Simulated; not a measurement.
# PbHgK2Se4, r2SCAN: a self-consistent calculation at fixed positions

Program: an electronic-structure code (development build), plane waves with its own PAW datasets. The cell is a known structure type with other elements put in, then strained and with its atoms displaced. It was generated, and needn't be a real material.

## Input

Lengths are in Å, energies in eV and positions fractional. Keys for the starting density, mixing and convergence are left out.

```yaml
crystal:
  lattice:
    - [-3.863349, 3.943011, 3.190518]
    - [4.030623, -3.969838, 3.415856]
    - [3.952953, 4.059442, -3.221663]
  atoms:
    - { symbol: Pb, position: [0.499967, 0.484057, 0.011069] }
    - { symbol: Hg, position: [0.020482, 0.991247, 0.985634] }
    - { symbol: K, position: [0.492665, 0.022746, 0.489632] }
    - { symbol: K, position: [0.981945, 0.50386, 0.528796] }
    - { symbol: Se, position: [0.619032, 0.591659, 0.693288] }
    - { symbol: Se, position: [0.497039, 0.133884, 0.010028] }
    - { symbol: Se, position: [0.967524, 0.94417, 0.383742] }
    - { symbol: Se, position: [0.108641, 0.479372, 0.027488] }
kpoints:
  mp_grid: { grid: [4, 4, 3], shift: [0.0, 0.0, 0.5] }
magnetization:
  spin_polarized: false
scf:
  occupations: { method: fermi_dirac, width: 0.0171 }
  lower_state_search: "off"
hamiltonian:
  pseudopotentials: { kind: paw }
  xc: r2scan
basis:
  ecutwfc: 500
```

## Result

- Free energy: -50750.3575 eV per cell, -6343.7947 eV per atom (its zero depends on the PAW datasets)
- Energy extrapolated to zero smearing: -50750.3575 eV per cell
- Valence electrons: 116
- k-points at the start of the run: 26
- Spin: not polarised

Electrons near each atom are the smooth valence density's integral over a sphere (radii in Å: Pb 1.40, Hg 1.40, K 1.40, Se 1.40). The spheres may overlap, only waves up to 11 Å⁻¹ are summed, and the values aren't ionic charges.

| Atom | Electrons |
|---|---|
| Pb 1 | 12.29 |
| Hg 2 | 18.66 |
| K 3 | 7.87 |
| K 4 | 7.87 |
| Se 5 | 15.23 |
| Se 6 | 15.25 |
| Se 7 | 15.00 |
| Se 8 | 15.06 |

Long-wave Fourier components of the smooth valence density, as its integral over the cell times exp(-iG·r), in electrons:

| h k l | d, Å | Re | Im |
|---|---|---|---|
| 0 0 1 | 5.713 | 26.6 | 2.04 |
| 1 -1 0 | 5.585 | 22.8 | -11.5 |
| 0 1 0 | 5.214 | 2.77 | -0.78 |
| 0 1 -1 | 5.113 | 0.91 | -0.29 |
| 1 0 0 | 5.069 | 6.13 | 1.55 |
| 1 0 -1 | 4.965 | 4.50 | -1.23 |
| 1 -1 1 | 4.000 | 7.64 | 5.28 |
| 1 -1 -1 | 3.987 | 3.51 | -5.34 |
| 1 1 -1 | 3.300 | -10.3 | 15.4 |
| 0 1 1 | 3.217 | -7.20 | -28.7 |
| 1 0 1 | 3.186 | -9.85 | -26.7 |
| 1 -2 0 | 3.182 | 12.9 | -32.8 |
| 1 -2 1 | 3.162 | 7.47 | -29.9 |
| 0 1 -2 | 3.147 | 12.1 | -40.1 |

This state isn't known to be the ground state.
